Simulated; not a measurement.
# Al2O2Pt2, RPBE: a self-consistent calculation at fixed positions

Program: an electronic-structure code (development build), plane waves with its own PAW datasets. The cell is a known structure type with other elements put in, at an estimated volume. It was generated, and needn't be a real material.

## Input

Lengths are in Å, energies in eV and positions fractional. Keys for the starting density, mixing and convergence are left out.

```yaml
crystal:
  lattice:
    - [3.3338, 0.0, 0.0]
    - [0.0, 3.324591, 0.0]
    - [0.0, 0.0, 7.063604]
  atoms:
    - { symbol: Al, position: [0.0, 0.5, 0.07] }
    - { symbol: Al, position: [0.5, 0.0, 0.93] }
    - { symbol: O, position: [0.0, 0.0, 0.94] }
    - { symbol: O, position: [0.5, 0.5, 0.06] }
    - { symbol: Pt, position: [0.0, 0.0, 0.3] }
    - { symbol: Pt, position: [0.5, 0.5, 0.7] }
kpoints:
  mp_grid: { grid: [5, 5, 3], shift: [0.5, 0.5, 0.0] }
magnetization:
  spin_polarized: false
scf:
  occupations: { method: gaussian, width: 0.0422 }
  lower_state_search: "off"
hamiltonian:
  pseudopotentials: { kind: paw }
  xc: rpbe
basis:
  ecutwfc: 420
```

## Result

- Free energy: -27290.0895 eV per cell, -4548.3482 eV per atom (its zero depends on the PAW datasets)
- Energy extrapolated to zero smearing: -27290.0883 eV per cell
- Valence electrons: 54
- k-points at the start of the run: 18
- Spin: not polarised

Electrons near each atom are the smooth valence density's integral over a sphere (radii in Å: Al 1.40, O 0.95, Pt 1.40). The spheres may overlap, only waves up to 11 Å⁻¹ are summed, and the values aren't ionic charges.

| Atom | Electrons |
|---|---|
| Al 1 | 5.32 |
| Al 2 | 5.32 |
| O 3 | 6.08 |
| O 4 | 6.08 |
| Pt 5 | 16.99 |
| Pt 6 | 16.99 |

Long-wave Fourier components of the smooth valence density, as its integral over the cell times exp(-iG·r), in electrons:

| h k l | d, Å | Re | Im |
|---|---|---|---|
| 0 0 1 | 7.064 | 4.43 | 0.00 |
| 0 0 2 | 3.532 | -12.2 | 0.00 |
| 1 0 1 | 3.015 | 0.00 | -18.1 |
| 1 0 -1 | 3.015 | 0.00 | 18.1 |
| 0 1 1 | 3.008 | 0.00 | -17.0 |
| 0 1 -1 | 3.008 | 0.00 | 17.0 |
| 1 0 2 | 2.424 | 0.00 | 14.8 |
| 1 0 -2 | 2.424 | 0.00 | -14.8 |
| 0 1 2 | 2.421 | 0.00 | 15.5 |
| 0 1 -2 | 2.421 | 0.00 | -15.5 |
| 0 0 3 | 2.354 | 16.3 | 0.00 |
| 1 1 0 | 2.354 | 24.1 | 0.00 |
| 1 -1 0 | 2.354 | 24.1 | 0.00 |
| 1 1 1 | 2.233 | 1.91 | 0.00 |

This state isn't known to be the ground state.
